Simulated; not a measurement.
# Cr2S8Sb2, a composed functional: a self-consistent calculation at fixed positions

Program: an electronic-structure code (development build), plane waves with its own PAW datasets. The cell is a known structure type with other elements put in, then strained and with its atoms displaced. It was generated, and needn't be a real material.

## Input

Lengths are in Å, energies in eV and positions fractional. Keys for the starting density, mixing and convergence are left out.

```yaml
crystal:
  lattice:
    - [5.359503, 3.720278, 0.187932]
    - [5.423706, -3.816494, -0.025353]
    - [0.108027, -0.182216, -6.529962]
  atoms:
    - { symbol: Cr, position: [0.564103, 0.487163, 0.991095] }
    - { symbol: S, position: [0.890929, 0.393479, 0.834153] }
    - { symbol: S, position: [0.664508, 0.104482, 0.123431] }
    - { symbol: S, position: [0.37809, 0.836442, 0.81155] }
    - { symbol: S, position: [0.141419, 0.645608, 0.157458] }
    - { symbol: S, position: [0.639156, 0.653391, 0.289447] }
    - { symbol: S, position: [0.363445, 0.355952, 0.717622] }
    - { symbol: Cr, position: [0.037298, 0.989171, 0.992405] }
    - { symbol: Sb, position: [0.540861, 0.026853, 0.840709] }
    - { symbol: Sb, position: [0.987348, 0.394807, 0.154878] }
    - { symbol: S, position: [0.13067, 0.135771, 0.342446] }
    - { symbol: S, position: [0.836372, 0.873166, 0.697592] }
kpoints:
  mp_grid: { grid: [3, 3, 3], shift: [0.0, 0.0, 0.5] }
magnetization:
  spin_polarized: false
scf:
  occupations: { method: gaussian, width: 0.0132 }
  lower_state_search: "off"
hamiltonian:
  pseudopotentials: { kind: paw }
  xc: { exchange: r2scan, correlation: pbe }
basis:
  ecutwfc: 500
```

## Result

- Free energy: -27002.6411 eV per cell, -2250.2201 eV per atom (its zero depends on the PAW datasets)
- Energy extrapolated to zero smearing: -27002.6411 eV per cell
- Valence electrons: 106
- k-points at the start of the run: 14
- Spin: not polarised

Electrons near each atom are the smooth valence density's integral over a sphere (radii in Å: Cr 1.40, S 1.32, Sb 1.40). The spheres may overlap, only waves up to 11 Å⁻¹ are summed, and the values aren't ionic charges.

| Atom | Electrons |
|---|---|
| Cr 1 | 13.31 |
| S 2 | 5.56 |
| S 3 | 5.62 |
| S 4 | 6.00 |
| S 5 | 5.52 |
| S 6 | 5.22 |
| S 7 | 5.47 |
| Cr 8 | 13.17 |
| Sb 9 | 14.41 |
| Sb 10 | 13.91 |
| S 11 | 5.67 |
| S 12 | 5.57 |

Long-wave Fourier components of the smooth valence density, as its integral over the cell times exp(-iG·r), in electrons:

| h k l | d, Å | Re | Im |
|---|---|---|---|
| 0 0 1 | 6.523 | 43.5 | 3.39 |
| 0 1 0 | 6.222 | 2.91 | -8.06 |
| 1 0 0 | 6.124 | 1.41 | 7.09 |
| 1 1 0 | 5.392 | 1.10 | -8.71 |
| 0 1 1 | 4.612 | -3.38 | 11.7 |
| 1 0 -1 | 4.569 | 1.87 | 25.2 |
| 0 1 -1 | 4.400 | 2.91 | -20.1 |
| 1 0 1 | 4.367 | -0.94 | -14.2 |
| 1 1 1 | 4.157 | 1.90 | -6.53 |
| 1 1 -1 | 4.154 | 24.3 | -2.52 |
| 1 -1 0 | 3.764 | 0.95 | 1.65 |
| 1 -1 -1 | 3.342 | -5.78 | -2.50 |
| 1 2 0 | 3.265 | -4.66 | 17.8 |
| 0 0 2 | 3.261 | -1.46 | 2.15 |

This state isn't known to be the ground state.
